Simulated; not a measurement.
# O3LaV, HSE06: a self-consistent calculation at fixed positions

Program: an electronic-structure code (development build), plane waves with its own PAW datasets. The cell is strained, with displaced atoms. It was generated, and needn't be a real material.

## Input

Lengths are in Å, energies in eV and positions fractional. Keys for the starting density, mixing and convergence are left out.

```yaml
crystal:
  lattice:
    - [3.885382, 0.032064, -0.002196]
    - [0.032064, 3.858218, -0.033057]
    - [-0.002196, -0.033057, 3.836019]
  atoms:
    - { symbol: O, position: [0.487123, 0.513494, 0.967926] }
    - { symbol: O, position: [0.006901, 0.454052, 0.508076] }
    - { symbol: O, position: [0.506418, 0.031537, 0.472522] }
    - { symbol: La, position: [0.045437, 0.002111, 0.977282] }
    - { symbol: V, position: [0.539219, 0.502409, 0.500568] }
kpoints:
  mp_grid: { grid: [3, 3, 3], shift: [0, 0, 0] }
magnetization:
  spin_polarized: false
scf:
  occupations: { method: gaussian, width: 0.0356 }
hamiltonian:
  pseudopotentials: { kind: paw }
  xc: hse06
basis:
  ecutwfc: 420
```

## Result

The hybrid ran on the mesh above. Its free energy and density were then corrected to a 5×5×5 mesh, by adding the change that a PBE run showed between the two meshes.

- Free energy: -10873.3630 eV per cell, -2174.6726 eV per atom (its zero depends on the PAW datasets)
- Valence electrons: 42
- k-points at the start of the run: 14
- Spin: not polarised

Electrons near each atom are the smooth valence density's integral over a sphere (radii in Å: O 0.95, La 1.40, V 1.40). The spheres may overlap, only waves up to 11 Å⁻¹ are summed, and the values aren't ionic charges.

| Atom | Electrons |
|---|---|
| O 1 | 5.82 |
| O 2 | 5.81 |
| O 3 | 5.81 |
| La 4 | 8.13 |
| V 5 | 13.79 |

Long-wave Fourier components of the smooth valence density, as its integral over the cell times exp(-iG·r), in electrons:

| h k l | d, Å | Re | Im |
|---|---|---|---|
| 1 0 0 | 3.885 | -8.95 | 0.29 |
| 0 1 0 | 3.857 | -8.88 | -1.96 |
| 0 0 1 | 3.836 | -9.27 | 1.26 |
| 1 1 0 | 2.760 | 6.71 | -3.08 |
| 0 1 -1 | 2.744 | 7.07 | 3.58 |
| 1 0 -1 | 2.731 | 6.27 | -3.68 |
| 1 0 1 | 2.728 | 6.65 | -2.62 |
| 1 -1 0 | 2.715 | 6.61 | -1.23 |
| 0 1 1 | 2.697 | 6.55 | 0.86 |
| 1 1 -1 | 2.254 | 5.75 | -0.35 |
| 1 -1 1 | 2.228 | 5.66 | 2.35 |
| 1 1 1 | 2.227 | 6.24 | 2.52 |
| 1 -1 -1 | 2.204 | 5.89 | -0.51 |
| 2 0 0 | 1.942 | 14.4 | -3.20 |

This state isn't known to be the ground state.
